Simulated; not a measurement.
# K2SiF6, PBE: a self-consistent calculation at fixed positions

Program: an electronic-structure code (development build), plane waves with its own PAW datasets. The cell is disordered. It was generated, and needn't be a real material.

## Input

Lengths are in Å, energies in eV and positions fractional. Keys for the starting density, mixing and convergence are left out.

```yaml
crystal:
  lattice:
    - [5.02649, 0.007567, -0.094226]
    - [0.360726, 5.17858, -0.127443]
    - [0.232614, 0.068836, 5.68063]
  atoms:
    - { symbol: K, position: [0.833649, 0.768465, 0.849864] }
    - { symbol: K, position: [0.411048, 0.947798, 0.35526] }
    - { symbol: Si, position: [0.284853, 0.427119, 0.649851] }
    - { symbol: F, position: [0.219033, 0.542201, 0.128023] }
    - { symbol: F, position: [0.900387, 0.337547, 0.501383] }
    - { symbol: F, position: [0.666394, 0.260926, 0.721016] }
    - { symbol: F, position: [0.317288, 0.980886, 0.831373] }
    - { symbol: F, position: [0.437517, 0.256689, 0.963766] }
    - { symbol: F, position: [0.08123, 0.177764, 0.034903] }
kpoints:
  mp_grid: { grid: [4, 4, 3], shift: [0.0, 0.5, 0.0] }
magnetization:
  spin_polarized: false
scf:
  occupations: { method: fermi_dirac }
  lower_state_search: "off"
hamiltonian:
  pseudopotentials: { kind: paw }
  xc: pbe
basis:
  ecutwfc: 420
```

## Result

- Free energy: -8552.3876 eV per cell, -950.2653 eV per atom (its zero depends on the PAW datasets)
- Energy extrapolated to zero smearing: -8552.2970 eV per cell
- Valence electrons: 64
- k-points at the start of the run: 24
- Spin: not polarised

Electrons near each atom are the smooth valence density's integral over a sphere (radii in Å: K 1.40, Si 1.40, F 0.96). The spheres may overlap, only waves up to 11 Å⁻¹ are summed, and the values aren't ionic charges.

| Atom | Electrons |
|---|---|
| K 1 | 7.85 |
| K 2 | 7.84 |
| Si 3 | 2.68 |
| F 4 | 6.60 |
| F 5 | 6.60 |
| F 6 | 6.63 |
| F 7 | 6.65 |
| F 8 | 6.61 |
| F 9 | 6.58 |

Long-wave Fourier components of the smooth valence density, as its integral over the cell times exp(-iG·r), in electrons:

| h k l | d, Å | Re | Im |
|---|---|---|---|
| 0 0 1 | 5.684 | 11.3 | 9.63 |
| 0 1 0 | 5.179 | 4.24 | -13.5 |
| 1 0 0 | 5.013 | -2.41 | -8.54 |
| 0 1 -1 | 3.850 | -1.47 | -4.11 |
| 0 1 1 | 3.807 | 5.80 | 2.86 |
| 1 0 1 | 3.803 | -10.1 | -12.6 |
| 1 1 0 | 3.738 | -6.58 | -3.22 |
| 1 0 -1 | 3.718 | 10.4 | -8.19 |
| 1 -1 0 | 3.480 | -8.40 | -5.08 |
| 1 1 1 | 3.136 | -6.68 | 11.6 |
| 1 1 -1 | 3.111 | -1.59 | 7.88 |
| 1 -1 1 | 2.999 | 27.3 | -0.62 |
| 1 -1 -1 | 2.937 | 2.16 | -5.32 |
| 0 0 2 | 2.842 | 3.90 | 5.68 |

This state isn't known to be the ground state.
